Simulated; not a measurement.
# Cd2Sb2S6, PBE: a self-consistent calculation at fixed positions

Program: an electronic-structure code (development build), plane waves with its own PAW datasets. The cell is a known structure type with other elements put in, then strained and with its atoms displaced. It was generated, and needn't be a real material.

## Input

Lengths are in Å, energies in eV and positions fractional. Keys for the starting density, mixing and convergence are left out.

```yaml
crystal:
  lattice:
    - [3.227392, 5.547834, 0.065789]
    - [-3.162852, 5.510572, 0.090705]
    - [-3.210374, 1.918743, 6.812292]
  atoms:
    - { symbol: Cd, position: [0.32468, 0.329896, 0.989739] }
    - { symbol: Cd, position: [0.672257, 0.662244, 0.013182] }
    - { symbol: Sb, position: [0.074507, 0.870562, 0.171309] }
    - { symbol: Sb, position: [0.926686, 0.110011, 0.804165] }
    - { symbol: S, position: [0.762499, 0.176416, 0.229301] }
    - { symbol: S, position: [0.077088, 0.507988, 0.272262] }
    - { symbol: S, position: [0.387246, 0.846868, 0.244662] }
    - { symbol: S, position: [0.2258, 0.859845, 0.741] }
    - { symbol: S, position: [0.914319, 0.483384, 0.738549] }
    - { symbol: S, position: [0.625435, 0.149378, 0.746451] }
kpoints:
  mp_grid: { grid: [4, 4, 3], shift: [0.0, 0.0, 0.5] }
magnetization:
  spin_polarized: false
scf:
  occupations: { method: fermi_dirac }
  lower_state_search: "off"
hamiltonian:
  pseudopotentials: { kind: paw }
  xc: pbe
basis:
  ecutwfc: 420
```

## Result

- Free energy: -34883.2370 eV per cell, -3488.3237 eV per atom (its zero depends on the PAW datasets)
- Energy extrapolated to zero smearing: -34883.2369 eV per cell
- Valence electrons: 106
- k-points at the start of the run: 26
- Spin: not polarised

Electrons near each atom are the smooth valence density's integral over a sphere (radii in Å: Cd 1.40, Sb 1.40, S 1.32). The spheres may overlap, only waves up to 11 Å⁻¹ are summed, and the values aren't ionic charges.

| Atom | Electrons |
|---|---|
| Cd 1 | 18.56 |
| Cd 2 | 18.62 |
| Sb 3 | 14.24 |
| Sb 4 | 14.66 |
| S 5 | 5.49 |
| S 6 | 5.56 |
| S 7 | 5.71 |
| S 8 | 5.69 |
| S 9 | 5.49 |
| S 10 | 6.05 |

Long-wave Fourier components of the smooth valence density, as its integral over the cell times exp(-iG·r), in electrons:

| h k l | d, Å | Re | Im |
|---|---|---|---|
| 0 0 1 | 6.772 | 46.1 | 0.59 |
| 1 0 0 | 5.373 | 8.37 | 0.32 |
| 0 1 1 | 5.341 | 8.78 | 3.27 |
| 1 1 0 | 5.296 | 6.58 | -0.40 |
| 1 1 1 | 4.913 | -3.64 | 1.70 |
| 1 0 -1 | 4.863 | 1.25 | -1.51 |
| 0 1 0 | 4.797 | 1.39 | -0.11 |
| 0 1 2 | 3.772 | -12.4 | -0.83 |
| 1 0 1 | 3.764 | -14.8 | 0.97 |
| 1 1 -1 | 3.688 | -10.6 | -0.95 |
| 0 0 2 | 3.386 | -2.78 | -3.62 |
| 1 1 2 | 3.318 | -28.5 | -2.65 |
| 1 0 -2 | 3.269 | -23.9 | -0.45 |
| 0 1 -1 | 3.237 | -21.7 | -1.48 |

This state isn't known to be the ground state.
